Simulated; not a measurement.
# Al4Ca2, a composed functional: a self-consistent calculation at fixed positions

Program: an electronic-structure code (development build), plane waves with its own PAW datasets. The cell is a known structure type with other elements put in, then strained and with its atoms displaced. It was generated, and needn't be a real material.

## Input

Lengths are in Å, energies in eV and positions fractional. Keys for the starting density, mixing and convergence are left out.

```yaml
crystal:
  lattice:
    - [-0.049826, 3.923758, 3.959168]
    - [3.972173, -0.040146, 3.949488]
    - [3.94752, 3.889424, -0.015492]
  atoms:
    - { symbol: Al, position: [0.598536, 0.584404, 0.674433] }
    - { symbol: Al, position: [0.151291, 0.517038, 0.631129] }
    - { symbol: Al, position: [0.631786, 0.657244, 0.069314] }
    - { symbol: Al, position: [0.575821, 0.229397, 0.61412] }
    - { symbol: Ca, position: [0.985738, 0.085701, 0.978562] }
    - { symbol: Ca, position: [0.233899, 0.296191, 0.195203] }
kpoints:
  mp_grid: { grid: [4, 4, 4], shift: [0.0, 0.0, 0.0] }
magnetization:
  spin_polarized: false
scf:
  occupations: { method: gaussian, width: 0.0584 }
  lower_state_search: "off"
hamiltonian:
  pseudopotentials: { kind: paw }
  xc: { exchange: r2scan, correlation: pbe }
basis:
  ecutwfc: 500
```

## Result

- Free energy: -5803.4026 eV per cell, -967.2338 eV per atom (its zero depends on the PAW datasets)
- Energy extrapolated to zero smearing: -5803.4010 eV per cell
- Valence electrons: 32
- k-points at the start of the run: 36
- Spin: not polarised

Electrons near each atom are the smooth valence density's integral over a sphere (radii in Å: Al 1.40, Ca 1.40). The spheres may overlap, only waves up to 11 Å⁻¹ are summed, and the values aren't ionic charges.

| Atom | Electrons |
|---|---|
| Al 1 | 2.30 |
| Al 2 | 2.45 |
| Al 3 | 2.11 |
| Al 4 | 2.51 |
| Ca 5 | 8.63 |
| Ca 6 | 8.59 |

Long-wave Fourier components of the smooth valence density, as the integral over the cell of the density times exp(-iG·r), in electrons:

| h k l | d, Å | Re | Im |
|---|---|---|---|
| 1 0 0 | 4.606 | 5.34 | -5.25 |
| 0 1 0 | 4.591 | 0.57 | -10.4 |
| 0 0 1 | 4.553 | 8.41 | -3.02 |
| 1 1 1 | 4.529 | 4.07 | 2.79 |
| 0 1 1 | 3.984 | 0.74 | -3.07 |
| 1 1 0 | 3.962 | -0.59 | -1.75 |
| 1 0 1 | 3.926 | 0.64 | -1.41 |
| 1 -1 0 | 2.823 | 9.48 | 5.08 |
| 1 0 -1 | 2.818 | 10.3 | -0.96 |
| 1 2 1 | 2.800 | 8.63 | -4.14 |
| 0 1 -1 | 2.791 | 8.18 | -5.38 |
| 2 1 1 | 2.787 | 10.2 | 0.00 |
| 1 1 2 | 2.771 | 9.69 | 1.46 |
| 1 -1 -1 | 2.414 | 3.75 | 6.66 |

This state isn't known to be the ground state.
